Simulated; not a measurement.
# Na2Fe2F6, PBE: a self-consistent calculation at fixed positions

Program: an electronic-structure code (development build), plane waves with its own PAW datasets. The cell is strained, with displaced atoms. It was generated, and needn't be a real material.

## Input

Lengths are in Å, energies in eV and positions fractional. Keys for the starting density, mixing and convergence are left out.

```yaml
crystal:
  lattice:
    - [3.225935, -0.016031, -0.013003]
    - [1.639046, -5.177372, 0.032372]
    - [0.030911, 0.056804, -7.646283]
  atoms:
    - { symbol: Na, position: [0.739492, 0.511056, 0.749167] }
    - { symbol: Na, position: [0.181298, 0.528614, 0.237144] }
    - { symbol: Fe, position: [0.020053, 0.965698, 0.009492] }
    - { symbol: Fe, position: [0.01348, 0.993856, 0.500621] }
    - { symbol: F, position: [0.029255, 0.842851, 0.759453] }
    - { symbol: F, position: [0.899029, 0.15778, 0.26582] }
    - { symbol: F, position: [0.630869, 0.749853, 0.076506] }
    - { symbol: F, position: [0.344377, 0.275014, 0.551762] }
    - { symbol: F, position: [0.359019, 0.254412, 0.96306] }
    - { symbol: F, position: [0.621309, 0.736971, 0.425039] }
kpoints:
  mp_grid: { grid: [6, 4, 3], shift: [0.5, 0.5, 0.0] }
magnetization:
  spin_polarized: false
scf:
  occupations: { method: fermi_dirac }
  lower_state_search: "off"
hamiltonian:
  pseudopotentials: { kind: paw }
  xc: pbe
basis:
  ecutwfc: 420
```

## Result

- Free energy: -16785.5790 eV per cell, -1678.5579 eV per atom (its zero depends on the PAW datasets)
- Energy extrapolated to zero smearing: -16785.4850 eV per cell
- Valence electrons: 92
- k-points at the start of the run: 36
- Spin: not polarised

Electrons near each atom are the smooth valence density's integral over a sphere (radii in Å: Na 1.40, Fe 1.40, F 0.96). The spheres may overlap, only waves up to 11 Å⁻¹ are summed, and the values aren't ionic charges.

| Atom | Electrons |
|---|---|
| Na 1 | 8.24 |
| Na 2 | 8.35 |
| Fe 3 | 15.43 |
| Fe 4 | 15.30 |
| F 5 | 6.69 |
| F 6 | 6.67 |
| F 7 | 6.70 |
| F 8 | 6.65 |
| F 9 | 6.65 |
| F 10 | 6.67 |

Long-wave Fourier components of the smooth valence density, as its integral over the cell times exp(-iG·r), in electrons:

| h k l | d, Å | Re | Im |
|---|---|---|---|
| 0 0 1 | 7.645 | 0.46 | -3.30 |
| 0 1 0 | 5.169 | 17.4 | 5.43 |
| 0 1 -1 | 4.312 | 0.54 | 3.91 |
| 0 1 1 | 4.253 | -0.10 | 2.06 |
| 0 0 2 | 3.823 | 16.1 | -1.93 |
| 0 1 -2 | 3.096 | 28.6 | -2.50 |
| 1 1 0 | 3.088 | 14.4 | 1.69 |
| 1 0 0 | 3.071 | 20.7 | -0.61 |
| 0 1 2 | 3.052 | 28.6 | -0.92 |
| 1 1 1 | 2.867 | 0.52 | 3.77 |
| 1 0 1 | 2.861 | -2.70 | -2.11 |
| 1 1 -1 | 2.860 | -2.82 | 2.05 |
| 1 0 -1 | 2.837 | 2.36 | 0.12 |
| 0 2 0 | 2.584 | 8.10 | 3.12 |

This state isn't known to be the ground state.
